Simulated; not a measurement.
# Rb2MoNaS6, r2SCAN with spin-orbit coupling: a self-consistent calculation at fixed positions

Program: an electronic-structure code (development build), plane waves with its own PAW datasets. The cell is a known structure type with other elements put in, at an estimated volume. It was generated, and needn't be a real material.

## Input

Lengths are in Å, energies in eV and positions fractional. Keys for the starting density, mixing and convergence are left out.

```yaml
crystal:
  lattice:
    - [0.0, 4.781967, 4.781967]
    - [4.781967, 0.0, 4.781967]
    - [4.781967, 4.781967, 0.0]
  atoms:
    - { symbol: Rb, position: [0.25, 0.25, 0.25] }
    - { symbol: Rb, position: [0.75, 0.75, 0.75] }
    - { symbol: Mo, position: [0.0, 0.0, 0.0] }
    - { symbol: Na, position: [0.5, 0.5, 0.5] }
    - { symbol: S, position: [0.765, 0.235, 0.235] }
    - { symbol: S, position: [0.235, 0.765, 0.235] }
    - { symbol: S, position: [0.235, 0.765, 0.765] }
    - { symbol: S, position: [0.765, 0.235, 0.765] }
    - { symbol: S, position: [0.235, 0.235, 0.765] }
    - { symbol: S, position: [0.765, 0.765, 0.235] }
kpoints:
  mp_grid: { grid: [3, 3, 3], shift: [0.0, 0.0, 0.0] }
magnetization:
  noncollinear: true
  spin_orbit: true
scf:
  occupations: { method: fermi_dirac }
hamiltonian:
  pseudopotentials: { kind: paw_fr }
  xc: r2scan
basis:
  ecutwfc: 500
```

## Result

- Free energy: -18436.1061 eV per cell, -1843.6106 eV per atom (its zero depends on the PAW datasets)
- Energy extrapolated to zero smearing: -18435.9453 eV per cell
- Valence electrons: 77
- k-points at the start of the run: 4
- Spin: spinor wavefunctions, with every site's spin moment under 0.01 μB

Electrons near each atom are the smooth valence density's integral over a sphere (radii in Å: Rb 1.40, Mo 1.40, Na 1.40, S 1.32). The spheres may overlap, only waves up to 11 Å⁻¹ are summed, and the values aren't ionic charges.

| Atom | Electrons |
|---|---|
| Rb 1 | 7.49 |
| Rb 2 | 7.49 |
| Mo 3 | 13.30 |
| Na 4 | 8.67 |
| S 5 | 5.36 |
| S 6 | 5.36 |
| S 7 | 5.36 |
| S 8 | 5.36 |
| S 9 | 5.36 |
| S 10 | 5.36 |

Long-wave Fourier components of the smooth valence density, as its integral over the cell times exp(-iG·r), in electrons:

| h k l | d, Å | Re | Im |
|---|---|---|---|
| 0 0 1 | 5.522 | 6.03 | 0.00 |
| 0 1 0 | 5.522 | 6.03 | 0.00 |
| 1 0 0 | 5.522 | 6.03 | 0.00 |
| 1 1 1 | 5.522 | 6.03 | 0.00 |
| 0 1 1 | 4.782 | 14.6 | 0.00 |
| 1 0 1 | 4.782 | 14.6 | 0.00 |
| 1 1 0 | 4.782 | 14.6 | 0.00 |
| 0 1 -1 | 3.381 | 18.9 | 0.00 |
| 1 0 -1 | 3.381 | 18.9 | 0.00 |
| 1 1 2 | 3.381 | 18.9 | 0.00 |
| 1 2 1 | 3.381 | 18.9 | 0.00 |
| 1 -1 0 | 3.381 | 18.9 | 0.00 |
| 2 1 1 | 3.381 | 18.9 | 0.00 |
| 0 1 2 | 2.884 | 0.27 | 0.00 |

A later search on this cell and these settings reached a state 2.7 meV per atom lower, so the state above isn't the ground state.
